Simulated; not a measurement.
# Cr6Ga2, PBEsol with spin-orbit coupling: a self-consistent calculation at fixed positions

Program: an electronic-structure code (development build), plane waves with its own PAW datasets. The cell matches entry 1524415 of the Crystallography Open Database, at 1.036 times its volume per atom.

## Input

Lengths are in Å, energies in eV and positions fractional. Keys for the starting density, mixing and convergence are left out.

```yaml
crystal:
  lattice:
    - [4.707954, 0.0, 0.0]
    - [0.0, 4.707954, 0.0]
    - [0.0, 0.0, 4.707954]
  atoms:
    - { symbol: Cr, position: [0.25, 0.0, 0.5], spin: 3, spin_axis: [1.0, 0.0, 0.0] }
    - { symbol: Cr, position: [0.5, 0.75, 0.0], spin: 3, spin_axis: [1.0, 0.0, 0.0] }
    - { symbol: Cr, position: [0.75, 0.0, 0.5], spin: 3, spin_axis: [1.0, 0.0, 0.0] }
    - { symbol: Cr, position: [0.5, 0.25, 0.0], spin: 3, spin_axis: [1.0, 0.0, 0.0] }
    - { symbol: Cr, position: [0.0, 0.5, 0.75], spin: 3, spin_axis: [1.0, 0.0, 0.0] }
    - { symbol: Cr, position: [0.0, 0.5, 0.25], spin: 3, spin_axis: [1.0, 0.0, 0.0] }
    - { symbol: Ga, position: [0.0, 0.0, 0.0] }
    - { symbol: Ga, position: [0.5, 0.5, 0.5] }
kpoints:
  mp_grid: { grid: [4, 4, 4], shift: [0.5, 0.5, 0.5] }
magnetization:
  noncollinear: true
  spin_orbit: true
scf:
  occupations: { method: fermi_dirac, width: 0.0147 }
hamiltonian:
  pseudopotentials: { kind: paw_fr }
  xc: pbesol
basis:
  ecutwfc: 420
```

## Result

- Free energy: -27582.2358 eV per cell, -3447.7795 eV per atom (its zero depends on the PAW datasets)
- Energy extrapolated to zero smearing: -27582.2322 eV per cell
- Valence electrons: 110
- k-points at the start of the run: 6
- Spin: spinor wavefunctions, with every site's spin moment under 0.01 μB

Electrons near each atom are the smooth valence density's integral over a sphere (radii in Å: Cr 1.40, Ga 1.40). The spheres may overlap, only waves up to 11 Å⁻¹ are summed, and the values aren't ionic charges.

| Atom | Electrons |
|---|---|
| Cr 1 | 13.64 |
| Cr 2 | 13.64 |
| Cr 3 | 13.64 |
| Cr 4 | 13.64 |
| Cr 5 | 13.64 |
| Cr 6 | 13.64 |
| Ga 7 | 12.54 |
| Ga 8 | 12.54 |

Long-wave Fourier components of the smooth valence density, as its integral over the cell times exp(-iG·r), in electrons:

| h k l | d, Å | Re | Im |
|---|---|---|---|
| 0 1 1 | 3.329 | -0.83 | 0.00 |
| 0 1 -1 | 3.329 | -0.83 | 0.00 |
| 1 0 1 | 3.329 | -0.83 | 0.00 |
| 1 0 -1 | 3.329 | -0.83 | 0.00 |
| 1 1 0 | 3.329 | -0.83 | 0.00 |
| 1 -1 0 | 3.329 | -0.83 | 0.00 |
| 0 0 2 | 2.354 | 31.1 | 0.00 |
| 0 2 0 | 2.354 | 31.1 | 0.00 |
| 2 0 0 | 2.354 | 31.1 | 0.00 |
| 0 1 2 | 2.106 | 27.6 | 0.00 |
| 0 1 -2 | 2.106 | 27.6 | 0.00 |
| 0 2 1 | 2.106 | -27.6 | 0.00 |
| 0 2 -1 | 2.106 | -27.6 | 0.00 |
| 1 0 2 | 2.106 | -27.6 | 0.00 |

This state isn't known to be the ground state.
